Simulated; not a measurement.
# PAg, a composed functional: a self-consistent calculation at fixed positions

Program: an electronic-structure code (development build), plane waves with its own PAW datasets. The cell is a known structure type with other elements put in, at an estimated volume. It was generated, and needn't be a real material.

## Input

Lengths are in Å, energies in eV and positions fractional. Keys for the starting density, mixing and convergence are left out.

```yaml
crystal:
  lattice:
    - [3.342528, 0.0, 0.0]
    - [0.0, 3.342528, 0.0]
    - [0.0, 0.0, 3.355483]
  atoms:
    - { symbol: P, position: [0.5, 0.5, 0.5] }
    - { symbol: Ag, position: [0.0, 0.0, 0.0] }
kpoints:
  mp_grid: { grid: [4, 4, 4], shift: [0, 0, 0] }
magnetization:
  spin_polarized: false
scf:
  occupations: { method: fermi_dirac }
hamiltonian:
  pseudopotentials: { kind: paw }
  xc:
    exchange: pbe
    correlation: pbe
    exx: { coeff: 0.362, omega: 0.236 }
basis:
  ecutwfc: 420
```

## Result

The hybrid ran on the mesh above. Its free energy and density were then corrected to a 5×5×5 mesh, by adding the change that a PBE run showed between the two meshes.

- Free energy: -8350.3224 eV per cell, -4175.1612 eV per atom (its zero depends on the PAW datasets)
- Valence electrons: 24
- k-points at the start of the run: 18
- Spin: not polarised

Electrons near each atom are the smooth valence density's integral over a sphere (radii in Å: P 1.39, Ag 1.40). The spheres may overlap, only waves up to 11 Å⁻¹ are summed, and the values aren't ionic charges.

| Atom | Electrons |
|---|---|
| P 1 | 4.03 |
| Ag 2 | 17.96 |

Long-wave Fourier components of the smooth valence density, as its integral over the cell times exp(-iG·r), in electrons:

| h k l | d, Å | Re | Im |
|---|---|---|---|
| 0 0 1 | 3.356 | 11.5 | 0.00 |
| 0 1 0 | 3.342 | 11.5 | 0.00 |
| 1 0 0 | 3.342 | 11.5 | 0.00 |
| 0 1 1 | 2.368 | 11.1 | 0.00 |
| 0 1 -1 | 2.368 | 11.1 | 0.00 |
| 1 0 1 | 2.368 | 11.1 | 0.00 |
| 1 0 -1 | 2.368 | 11.1 | 0.00 |
| 1 1 0 | 2.364 | 11.0 | 0.00 |
| 1 -1 0 | 2.364 | 11.0 | 0.00 |
| 1 1 1 | 1.932 | 7.84 | 0.00 |
| 1 1 -1 | 1.932 | 7.84 | 0.00 |
| 1 -1 1 | 1.932 | 7.84 | 0.00 |
| 1 -1 -1 | 1.932 | 7.84 | 0.00 |
| 0 0 2 | 1.678 | 6.33 | 0.00 |

This state isn't known to be the ground state.
